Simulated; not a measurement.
# La3In, HSE06 with spin-orbit coupling: a self-consistent calculation at fixed positions

Program: an electronic-structure code (development build), plane waves with its own PAW datasets. The cell is strained, with displaced atoms. It was generated, and needn't be a real material.

## Input

Lengths are in Å, energies in eV and positions fractional. Keys for the starting density, mixing and convergence are left out.

```yaml
crystal:
  lattice:
    - [5.087972, 0.04741, -0.107367]
    - [0.04741, 5.215983, -0.106822]
    - [-0.107367, -0.106822, 5.143605]
  atoms:
    - { symbol: La, position: [0.02067, 0.518856, 0.520274] }
    - { symbol: La, position: [0.514937, 0.983778, 0.510559] }
    - { symbol: La, position: [0.443444, 0.501136, 0.011383] }
    - { symbol: In, position: [0.003473, 0.003137, 0.979073] }
kpoints:
  mp_grid: { grid: [2, 2, 2], shift: [0, 0, 0] }
magnetization:
  noncollinear: true
  spin_orbit: true
scf:
  occupations: { method: fermi_dirac }
hamiltonian:
  pseudopotentials: { kind: paw_fr }
  xc: hse06
basis:
  ecutwfc: 420
```

## Result

The hybrid ran on the mesh above. Its free energy and density were then corrected to a 4×4×4 mesh, by adding the change that a PBE run showed between the two meshes.

- Free energy: -24360.0067 eV per cell, -6090.0017 eV per atom (its zero depends on the PAW datasets)
- Valence electrons: 46
- k-points at the start of the run: 8
- Spin: spinor wavefunctions, with every site's spin moment under 0.01 μB

Electrons near each atom are the smooth valence density's integral over a sphere (radii in Å: La 1.40, In 1.40). The spheres may overlap, only waves up to 11 Å⁻¹ are summed, and the values aren't ionic charges.

| Atom | Electrons |
|---|---|
| La 1 | 8.23 |
| La 2 | 8.20 |
| La 3 | 8.23 |
| In 4 | 11.46 |

Long-wave Fourier components of the smooth valence density, as its integral over the cell times exp(-iG·r), in electrons:

| h k l | d, Å | Re | Im |
|---|---|---|---|
| 0 1 0 | 5.212 | 3.17 | 1.51 |
| 0 0 1 | 5.137 | 3.15 | 2.34 |
| 1 0 0 | 5.084 | 3.62 | -3.10 |
| 0 1 -1 | 3.735 | 3.61 | -2.54 |
| 1 0 -1 | 3.691 | 3.99 | -3.69 |
| 1 1 0 | 3.671 | 3.49 | 2.68 |
| 1 -1 0 | 3.609 | 3.45 | 2.86 |
| 0 1 1 | 3.587 | 3.50 | -0.06 |
| 1 0 1 | 3.541 | 3.92 | 0.03 |
| 1 1 -1 | 3.073 | 19.5 | 0.14 |
| 1 -1 -1 | 2.955 | 18.3 | 0.53 |
| 1 -1 1 | 2.951 | 18.4 | 0.54 |
| 1 1 1 | 2.907 | 17.8 | 0.09 |
| 0 2 0 | 2.606 | 15.4 | -0.41 |

This state isn't known to be the ground state.
